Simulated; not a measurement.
# Fe8Cr2, a composed functional: a self-consistent calculation at fixed positions

Program: an electronic-structure code (development build), plane waves with its own PAW datasets. The cell is a known structure type with other elements put in, at an estimated volume. It was generated, and needn't be a real material.

## Input

Lengths are in Å, energies in eV and positions fractional. Keys for the starting density, mixing and convergence are left out.

```yaml
crystal:
  lattice:
    - [5.01872858, 0.0, 0.0]
    - [2.5093638, -4.45847744, 0.0]
    - [0.0, 0.0, -4.977358]
  atoms:
    - { symbol: Fe, position: [0.45454, 0.75338, 0.9199] }
    - { symbol: Fe, position: [0.04546, 0.24662, 0.9199] }
    - { symbol: Fe, position: [0.70792, 0.24662, 0.5801] }
    - { symbol: Fe, position: [0.79208, 0.75338, 0.5801] }
    - { symbol: Fe, position: [0.54546, 0.24662, 0.0801] }
    - { symbol: Fe, position: [0.95454, 0.75338, 0.0801] }
    - { symbol: Fe, position: [0.29208, 0.75338, 0.4199] }
    - { symbol: Fe, position: [0.20792, 0.24662, 0.4199] }
    - { symbol: Cr, position: [0.25, 0.5, 0.75] }
    - { symbol: Cr, position: [0.75, 0.5, 0.25] }
kpoints:
  mp_grid: { grid: [4, 4, 4], shift: [0.0, 0.5, 0.5] }
magnetization:
  spin_polarized: false
scf:
  occupations: { method: gaussian, width: 0.2198 }
  lower_state_search: "off"
hamiltonian:
  pseudopotentials: { kind: paw }
  xc: { exchange: b88, correlation: pbe }
basis:
  ecutwfc: 420
```

## Result

- Free energy: -42663.2847 eV per cell, -4266.3285 eV per atom (its zero depends on the PAW datasets)
- Energy extrapolated to zero smearing: -42663.0963 eV per cell
- Valence electrons: 156
- k-points at the start of the run: 12
- Spin: not polarised

Electrons near each atom are the smooth valence density's integral over a sphere (radii in Å: Fe 1.40, Cr 1.40). The spheres may overlap, only waves up to 11 Å⁻¹ are summed, and the values aren't ionic charges.

| Atom | Electrons |
|---|---|
| Fe 1 | 16.32 |
| Fe 2 | 16.32 |
| Fe 3 | 16.32 |
| Fe 4 | 16.32 |
| Fe 5 | 16.32 |
| Fe 6 | 16.32 |
| Fe 7 | 16.32 |
| Fe 8 | 16.32 |
| Cr 9 | 15.14 |
| Cr 10 | 15.14 |

Long-wave Fourier components of the smooth valence density, as its integral over the cell times exp(-iG·r), in electrons:

| h k l | d, Å | Re | Im |
|---|---|---|---|
| 0 1 0 | 4.458 | -20.7 | 0.00 |
| 1 0 1 | 3.285 | 4.13 | 0.00 |
| 1 0 -1 | 3.285 | -4.13 | 0.00 |
| 1 1 1 | 3.285 | -4.13 | 0.00 |
| 1 1 -1 | 3.285 | 4.13 | 0.00 |
| 2 1 0 | 2.509 | -26.2 | 0.00 |
| 0 0 2 | 2.489 | 27.0 | 0.00 |
| 1 2 1 | 2.275 | 28.0 | 0.00 |
| 1 2 -1 | 2.275 | -28.0 | 0.00 |
| 1 -1 1 | 2.275 | -28.0 | 0.00 |
| 1 -1 -1 | 2.275 | 28.0 | 0.00 |
| 0 2 0 | 2.229 | -59.2 | 0.00 |
| 2 0 0 | 2.187 | -15.2 | 0.00 |
| 2 2 0 | 2.187 | -15.2 | 0.00 |

This state isn't known to be the ground state.
